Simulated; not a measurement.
# Ga4K, PBE: a self-consistent calculation at fixed positions

Program: an electronic-structure code (development build), plane waves with its own PAW datasets. The cell is a known structure type with other elements put in, then strained and with its atoms displaced. It was generated, and needn't be a real material.

## Input

Lengths are in Å, energies in eV and positions fractional. Keys for the starting density, mixing and convergence are left out.

```yaml
crystal:
  lattice:
    - [0.028379, 4.400048, 0.011459]
    - [4.365722, 0.028379, -0.011278]
    - [2.211993, 2.199032, -5.835432]
  atoms:
    - { symbol: Ga, position: [0.417227, 0.364534, 0.236407] }
    - { symbol: Ga, position: [0.601523, 0.586285, 0.765031] }
    - { symbol: K, position: [0.016518, 0.00757, 0.003678] }
    - { symbol: Ga, position: [0.744163, 0.250827, 0.500505] }
    - { symbol: Ga, position: [0.265819, 0.738097, 0.49498] }
kpoints:
  mp_grid: { grid: [5, 5, 3], shift: [0.0, 0.0, 0.5] }
magnetization:
  spin_polarized: false
scf:
  occupations: { method: fermi_dirac }
  lower_state_search: "off"
hamiltonian:
  pseudopotentials: { kind: paw }
  xc: pbe
basis:
  ecutwfc: 420
```

## Result

- Free energy: -16670.4703 eV per cell, -3334.0941 eV per atom (its zero depends on the PAW datasets)
- Energy extrapolated to zero smearing: -16670.4448 eV per cell
- Valence electrons: 61
- k-points at the start of the run: 38
- Spin: not polarised

Electrons near each atom are the smooth valence density's integral over a sphere (radii in Å: Ga 1.40, K 1.40). The spheres may overlap, only waves up to 11 Å⁻¹ are summed, and the values aren't ionic charges.

| Atom | Electrons |
|---|---|
| Ga 1 | 12.02 |
| Ga 2 | 11.99 |
| K 3 | 7.87 |
| Ga 4 | 11.97 |
| Ga 5 | 11.98 |

Long-wave Fourier components of the smooth valence density, as its integral over the cell times exp(-iG·r), in electrons:

| h k l | d, Å | Re | Im |
|---|---|---|---|
| 0 0 1 | 5.835 | -13.7 | -0.51 |
| 1 0 0 | 4.124 | -12.7 | 0.42 |
| 1 0 1 | 4.110 | -5.67 | 0.01 |
| 0 1 1 | 4.096 | -7.19 | -2.61 |
| 0 1 0 | 4.082 | -10.4 | -2.81 |
| 1 1 1 | 3.119 | 4.63 | 0.43 |
| 1 -1 0 | 3.079 | 4.70 | -2.96 |
| 1 0 -1 | 2.922 | 14.8 | -0.93 |
| 0 0 2 | 2.918 | 5.10 | 0.44 |
| 0 1 2 | 2.912 | 14.8 | 1.13 |
| 1 0 2 | 2.907 | 17.1 | -1.61 |
| 0 1 -1 | 2.897 | 15.3 | 1.51 |
| 1 1 0 | 2.751 | 26.8 | -0.15 |
| 1 1 2 | 2.751 | 19.8 | -0.53 |

This state isn't known to be the ground state.
